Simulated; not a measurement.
# Dy2Se2As, PBE: a self-consistent calculation at fixed positions

Program: an electronic-structure code (development build), plane waves with its own PAW datasets. The cell is a known structure type with other elements put in, at an estimated volume. It was generated, and needn't be a real material.

## Input

Lengths are in Å, energies in eV and positions fractional. Keys for the starting density, mixing and convergence are left out.

```yaml
crystal:
  lattice:
    - [4.01772785, 0.0, 0.0]
    - [-2.00886443, 3.4794597, 0.0]
    - [-2.00886443, 1.15982024, 9.32859259]
  atoms:
    - { symbol: Dy, position: [0.39806, 0.60194, 0.19418], spin: 5.0 }
    - { symbol: Dy, position: [0.60194, 0.39806, 0.80582], spin: -5.0 }
    - { symbol: Se, position: [0.2116, 0.7884, 0.6348] }
    - { symbol: Se, position: [0.7884, 0.2116, 0.3652] }
    - { symbol: As, position: [0.0, 0.0, 0.0] }
kpoints:
  mp_grid: { grid: [5, 5, 2], shift: [0.5, 0.5, 0.0] }
magnetization:
  spin_polarized: true
scf:
  occupations: { method: fermi_dirac }
hamiltonian:
  pseudopotentials: { kind: paw }
  xc: pbe
basis:
  ecutwfc: 420
```

## Result

- Free energy: -37011.6203 eV per cell, -7402.3241 eV per atom (its zero depends on the PAW datasets)
- Energy extrapolated to zero smearing: -37011.4628 eV per cell
- Valence electrons: 87
- k-points at the start of the run: 26 (the crystal's symmetry wasn't imposed)
- Spin: collinear
- Total spin moment of the cell: about 0.0 μB

Electrons near each atom are the smooth valence density's integral over a sphere (radii in Å: Dy 1.40, Se 1.40, As 1.40). The spheres may overlap, only waves up to 11 Å⁻¹ are summed, and the values aren't ionic charges. The spin moments are the program's own, from other spheres that don't overlap.

| Atom | Electrons | Spin moment, μB |
|---|---|---|
| Dy 1 | 17.75 | 4.83 |
| Dy 2 | 17.75 | -4.83 |
| Se 3 | 14.97 | -0.04 |
| Se 4 | 14.98 | 0.04 |
| As 5 | 14.13 | 0.01 |

Long-wave Fourier components of the smooth valence density, as its integral over the cell times exp(-iG·r), in electrons:

| h k l | d, Å | Re | Im |
|---|---|---|---|
| 0 0 1 | 9.329 | 6.90 | 0.00 |
| 0 0 2 | 4.664 | -15.1 | 0.00 |
| 0 1 0 | 3.453 | -5.34 | 0.01 |
| 1 -1 -1 | 3.453 | -5.34 | -0.01 |
| 1 0 0 | 3.453 | -5.34 | 0.00 |
| 0 1 1 | 3.377 | -2.22 | 0.00 |
| 1 -1 0 | 3.377 | -2.21 | 0.00 |
| 1 0 -1 | 3.377 | -2.22 | 0.00 |
| 0 1 -1 | 3.115 | 1.62 | -0.01 |
| 1 -1 -2 | 3.115 | 1.62 | 0.01 |
| 1 0 1 | 3.115 | 1.63 | 0.00 |
| 0 0 3 | 3.110 | 6.53 | 0.00 |
| 0 1 2 | 2.955 | 54.8 | 0.00 |
| 1 -1 1 | 2.955 | 54.8 | 0.00 |

This state isn't known to be the ground state. An open f shell has many self-consistent states, and a run often ends in a higher one.
